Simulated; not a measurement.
# Ge2Th2O8, r2SCAN: a self-consistent calculation at fixed positions

Program: an electronic-structure code (development build), plane waves with its own PAW datasets. The cell is a known structure type with other elements put in, at an estimated volume. It was generated, and needn't be a real material.

## Input

Lengths are in Å, energies in eV and positions fractional. Keys for the starting density, mixing and convergence are left out.

```yaml
crystal:
  lattice:
    - [0.0, 5.280911, 0.0]
    - [5.280911, 0.0, 0.0]
    - [2.640455, 2.640455, -5.8304]
  atoms:
    - { symbol: Ge, position: [0.0, 0.0, 0.0] }
    - { symbol: Ge, position: [0.75, 0.25, 0.5] }
    - { symbol: Th, position: [0.5, 0.5, 0.0] }
    - { symbol: Th, position: [0.25, 0.75, 0.5] }
    - { symbol: O, position: [0.19, 0.35, 0.84] }
    - { symbol: O, position: [0.1, 0.22, 0.34] }
    - { symbol: O, position: [0.97, 0.81, 0.84] }
    - { symbol: O, position: [0.56, 0.44, 0.34] }
    - { symbol: O, position: [0.56, 0.9, 0.66] }
    - { symbol: O, position: [0.65, 0.03, 0.16] }
    - { symbol: O, position: [0.78, 0.44, 0.66] }
    - { symbol: O, position: [0.19, 0.81, 0.16] }
kpoints:
  mp_grid: { grid: [4, 4, 3], shift: [0.5, 0.5, 0.5] }
magnetization:
  spin_polarized: false
scf:
  occupations: { method: cold, width: 0.0225 }
  lower_state_search: "off"
hamiltonian:
  pseudopotentials: { kind: paw }
  xc: r2scan
basis:
  ecutwfc: 500
```

## Result

- Free energy: -39658.0263 eV per cell, -3304.8355 eV per atom (its zero depends on the PAW datasets)
- Energy extrapolated to zero smearing: -39658.0263 eV per cell
- Valence electrons: 100
- k-points at the start of the run: 24
- Spin: not polarised

Electrons near each atom are the smooth valence density's integral over a sphere (radii in Å: Ge 1.40, Th 1.40, O 0.95). The spheres may overlap, only waves up to 11 Å⁻¹ are summed, and the values aren't ionic charges.

| Atom | Electrons |
|---|---|
| Ge 1 | 14.44 |
| Ge 2 | 14.44 |
| Th 3 | 8.43 |
| Th 4 | 8.43 |
| O 5 | 5.77 |
| O 6 | 5.77 |
| O 7 | 5.77 |
| O 8 | 5.77 |
| O 9 | 5.77 |
| O 10 | 5.77 |
| O 11 | 5.77 |
| O 12 | 5.77 |

Long-wave Fourier components of the smooth valence density, as its integral over the cell times exp(-iG·r), in electrons:

| h k l | d, Å | Re | Im |
|---|---|---|---|
| 0 1 0 | 4.811 | 5.78 | -5.78 |
| 1 0 0 | 4.811 | 5.78 | 5.78 |
| 0 1 1 | 4.811 | 5.78 | 5.78 |
| 1 0 1 | 4.811 | 5.78 | -5.78 |
| 1 1 0 | 3.144 | 25.7 | 0.00 |
| 1 -1 1 | 3.144 | 25.7 | 0.00 |
| 1 -1 -1 | 3.144 | 25.7 | 0.00 |
| 1 1 2 | 3.144 | 25.7 | 0.00 |
| 0 1 2 | 3.130 | 14.2 | -14.2 |
| 0 1 -1 | 3.130 | 14.2 | 14.2 |
| 1 0 2 | 3.130 | 14.2 | 14.2 |
| 1 0 -1 | 3.130 | 14.2 | -14.2 |
| 0 0 2 | 2.915 | 10.6 | 0.00 |
| 0 2 1 | 2.640 | 10.5 | 0.00 |

This state isn't known to be the ground state.
